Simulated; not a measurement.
# Al2Te2O4, PBEsol: a self-consistent calculation at fixed positions

Program: an electronic-structure code (development build), plane waves with its own PAW datasets. The cell is a known structure type with other elements put in, then strained and with its atoms displaced. It was generated, and needn't be a real material.

## Input

Lengths are in Å, energies in eV and positions fractional. Keys for the starting density, mixing and convergence are left out.

```yaml
crystal:
  lattice:
    - [0.106585, 3.758235, 3.82266]
    - [3.853378, 0.12853, 3.800714]
    - [3.971931, 3.854842, 0.009978]
  atoms:
    - { symbol: Al, position: [0.139991, 0.149382, 0.095881] }
    - { symbol: Al, position: [0.859181, 0.884455, 0.887887] }
    - { symbol: Te, position: [0.364207, 0.382878, 0.378845] }
    - { symbol: Te, position: [0.614011, 0.616441, 0.656077] }
    - { symbol: O, position: [0.035268, 0.997934, 0.97716] }
    - { symbol: O, position: [0.491767, 0.991597, 0.993643] }
    - { symbol: O, position: [0.007862, 0.021688, 0.498501] }
    - { symbol: O, position: [0.989654, 0.506356, 0.98192] }
kpoints:
  mp_grid: { grid: [4, 4, 4], shift: [0.5, 0.5, 0.5] }
magnetization:
  spin_polarized: false
scf:
  occupations: { method: fermi_dirac }
  lower_state_search: "off"
hamiltonian:
  pseudopotentials: { kind: paw }
  xc: pbesol
basis:
  ecutwfc: 420
```

## Result

- Free energy: -17095.9892 eV per cell, -2136.9986 eV per atom (its zero depends on the PAW datasets)
- Energy extrapolated to zero smearing: -17095.9428 eV per cell
- Valence electrons: 62
- k-points at the start of the run: 32
- Spin: not polarised

Electrons near each atom are the smooth valence density's integral over a sphere (radii in Å: Al 1.40, Te 1.40, O 0.95). The spheres may overlap, only waves up to 11 Å⁻¹ are summed, and the values aren't ionic charges.

| Atom | Electrons |
|---|---|
| Al 1 | 6.64 |
| Al 2 | 5.88 |
| Te 3 | 13.73 |
| Te 4 | 13.73 |
| O 5 | 5.82 |
| O 6 | 5.99 |
| O 7 | 5.73 |
| O 8 | 5.96 |

Long-wave Fourier components of the smooth valence density, as its integral over the cell times exp(-iG·r), in electrons:

| h k l | d, Å | Re | Im |
|---|---|---|---|
| 1 1 1 | 4.484 | 5.06 | -1.53 |
| 0 0 1 | 4.467 | -2.63 | 3.35 |
| 1 0 0 | 4.319 | -4.63 | -2.51 |
| 0 1 0 | 4.285 | -5.30 | -0.39 |
| 0 1 1 | 3.854 | -0.62 | 1.59 |
| 1 1 0 | 3.807 | 0.61 | -2.53 |
| 1 0 1 | 3.737 | -1.86 | 0.31 |
| 1 1 2 | 2.766 | -17.6 | 0.26 |
| 1 0 -1 | 2.713 | 16.9 | 1.40 |
| 1 2 1 | 2.704 | -17.1 | 1.37 |
| 2 1 1 | 2.678 | -17.3 | -0.74 |
| 0 1 -1 | 2.655 | 16.9 | 2.47 |
| 1 -1 0 | 2.607 | 16.5 | 0.09 |
| 0 1 2 | 2.354 | 18.3 | -2.01 |

This state isn't known to be the ground state.
